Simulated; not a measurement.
# H3CaNi, HSE06: a self-consistent calculation at fixed positions

Program: an electronic-structure code (development build), plane waves with its own PAW datasets. The cell matches entry 1528847 of the Crystallography Open Database, at 1.033 times its volume per atom.

## Input

Lengths are in Å, energies in eV and positions fractional. Keys for the starting density, mixing and convergence are left out.

```yaml
crystal:
  lattice:
    - [3.589302, 0.0, 0.0]
    - [0.0, 3.589302, 0.0]
    - [0.0, 0.0, 3.589302]
  atoms:
    - { symbol: H, position: [0.5, 0.0, 0.0], spin: 0.0 }
    - { symbol: H, position: [0.0, 0.5, 0.0], spin: 0.0 }
    - { symbol: H, position: [0.0, 0.0, 0.5], spin: 0.0 }
    - { symbol: Ca, position: [0.5, 0.5, 0.5], spin: 0.0 }
    - { symbol: Ni, position: [0.0, 0.0, 0.0], spin: 2.0 }
kpoints:
  mp_grid: { grid: [5, 5, 5], shift: [0, 0, 0] }
magnetization:
  spin_polarized: true
scf:
  occupations: { method: methfessel_paxton, width: 0.2018 }
hamiltonian:
  pseudopotentials: { kind: paw }
  xc: hse06
basis:
  ecutwfc: 420
```

## Result

- Free energy: -7705.3018 eV per cell, -1541.0604 eV per atom (its zero depends on the PAW datasets)
- Energy extrapolated to zero smearing: -7705.3016 eV per cell
- Valence electrons: 31
- k-points at the start of the run: 10
- Spin: collinear
- Total spin moment of the cell: about 0.7 μB

Electrons near each atom are the smooth valence density's integral over a sphere (radii in Å: H 0.66, Ca 1.40, Ni 1.38). The spheres may overlap, only waves up to 11 Å⁻¹ are summed, and the values aren't ionic charges. The spin moments are the program's own, from other spheres that don't overlap.

| Atom | Electrons | Spin moment, μB |
|---|---|---|
| H 1 | 0.67 | 0.01 |
| H 2 | 0.67 | 0.01 |
| H 3 | 0.67 | 0.01 |
| Ca 4 | 8.51 | 0.03 |
| Ni 5 | 17.86 | 0.52 |

Long-wave Fourier components of the smooth valence density, as its integral over the cell times exp(-iG·r), in electrons:

| h k l | d, Å | Re | Im |
|---|---|---|---|
| 0 0 1 | 3.589 | 9.14 | 0.00 |
| 0 1 0 | 3.589 | 9.14 | 0.00 |
| 1 0 0 | 3.589 | 9.14 | 0.00 |
| 0 1 1 | 2.538 | 16.7 | 0.00 |
| 0 1 -1 | 2.538 | 16.7 | 0.00 |
| 1 0 1 | 2.538 | 16.7 | 0.00 |
| 1 0 -1 | 2.538 | 16.7 | 0.00 |
| 1 1 0 | 2.538 | 16.7 | 0.00 |
| 1 -1 0 | 2.538 | 16.7 | 0.00 |
| 1 1 1 | 2.072 | 5.62 | 0.00 |
| 1 1 -1 | 2.072 | 5.62 | 0.00 |
| 1 -1 1 | 2.072 | 5.62 | 0.00 |
| 1 -1 -1 | 2.072 | 5.62 | 0.00 |
| 0 0 2 | 1.795 | 13.6 | 0.00 |

This state isn't known to be the ground state.
